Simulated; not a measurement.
# Y2Se6Ag2Ba, r2SCAN: a self-consistent calculation at fixed positions

Program: an electronic-structure code (development build), plane waves with its own PAW datasets. The cell is a crystal's, with a point defect. It was generated, and needn't be a real material.

## Input

Lengths are in Å, energies in eV and positions fractional. Keys for the starting density, mixing and convergence are left out.

```yaml
crystal:
  lattice:
    - [4.177729, -0.005685, 0.013837]
    - [2.098273, -6.969648, 0.014784]
    - [-0.034719, 0.011925, -10.502795]
  atoms:
    - { symbol: "Y", position: [0.973799, 0.011787, 0.990828] }
    - { symbol: "Y", position: [0.959323, 0.000914, 0.506356] }
    - { symbol: Se, position: [0.579244, 0.717327, 0.943321] }
    - { symbol: Se, position: [0.413804, 0.258171, 0.469014] }
    - { symbol: Se, position: [0.348724, 0.287347, 0.054145] }
    - { symbol: Se, position: [0.662941, 0.715183, 0.51694] }
    - { symbol: Ag, position: [0.4859, 0.924169, 0.741746] }
    - { symbol: Ag, position: [0.506201, 0.023322, 0.255683] }
    - { symbol: Se, position: [0.108093, 0.840807, 0.26806] }
    - { symbol: Se, position: [0.944426, 0.156384, 0.748936] }
    - { symbol: Ba, position: [0.253094, 0.49994, 0.738554] }
kpoints:
  mp_grid: { grid: [5, 3, 2], shift: [0.0, 0.0, 0.5] }
magnetization:
  spin_polarized: false
scf:
  occupations: { method: fermi_dirac, width: 0.0337 }
  lower_state_search: "off"
hamiltonian:
  pseudopotentials: { kind: paw }
  xc: r2scan
basis:
  ecutwfc: 500
```

## Result

- Free energy: -61773.7979 eV per cell, -5615.7998 eV per atom (its zero depends on the PAW datasets)
- Energy extrapolated to zero smearing: -61773.7815 eV per cell
- Valence electrons: 166
- k-points at the start of the run: 15
- Spin: not polarised

Electrons near each atom are the smooth valence density's integral over a sphere (radii in Å: Y 1.40, Se 1.40, Ag 1.40, Ba 1.40). The spheres may overlap, only waves up to 11 Å⁻¹ are summed, and the values aren't ionic charges.

| Atom | Electrons |
|---|---|
| Y 1 | 8.75 |
| Y 2 | 8.99 |
| Se 3 | 15.07 |
| Se 4 | 15.11 |
| Se 5 | 14.95 |
| Se 6 | 15.02 |
| Ag 7 | 18.22 |
| Ag 8 | 18.14 |
| Se 9 | 15.13 |
| Se 10 | 15.31 |
| Ba 11 | 7.37 |

Long-wave Fourier components of the smooth valence density, as its integral over the cell times exp(-iG·r), in electrons:

| h k l | d, Å | Re | Im |
|---|---|---|---|
| 0 0 1 | 10.503 | -5.60 | 8.79 |
| 0 1 0 | 6.967 | 48.9 | 4.54 |
| 0 1 -1 | 5.812 | -3.84 | 5.60 |
| 0 1 1 | 5.800 | -4.04 | -9.62 |
| 0 0 2 | 5.251 | -2.38 | 4.45 |
| 0 1 -2 | 4.198 | -20.3 | -7.65 |
| 0 1 2 | 4.189 | -40.9 | -2.21 |
| 1 1 0 | 4.005 | -18.6 | -1.51 |
| 1 0 0 | 3.999 | -30.8 | -6.56 |
| 1 1 -1 | 3.751 | -23.6 | -8.69 |
| 1 0 -1 | 3.744 | 13.2 | -10.1 |
| 1 1 1 | 3.733 | 30.4 | -3.40 |
| 1 0 1 | 3.730 | -13.2 | -5.03 |
| 0 0 3 | 3.501 | -0.73 | -5.58 |

This state isn't known to be the ground state.
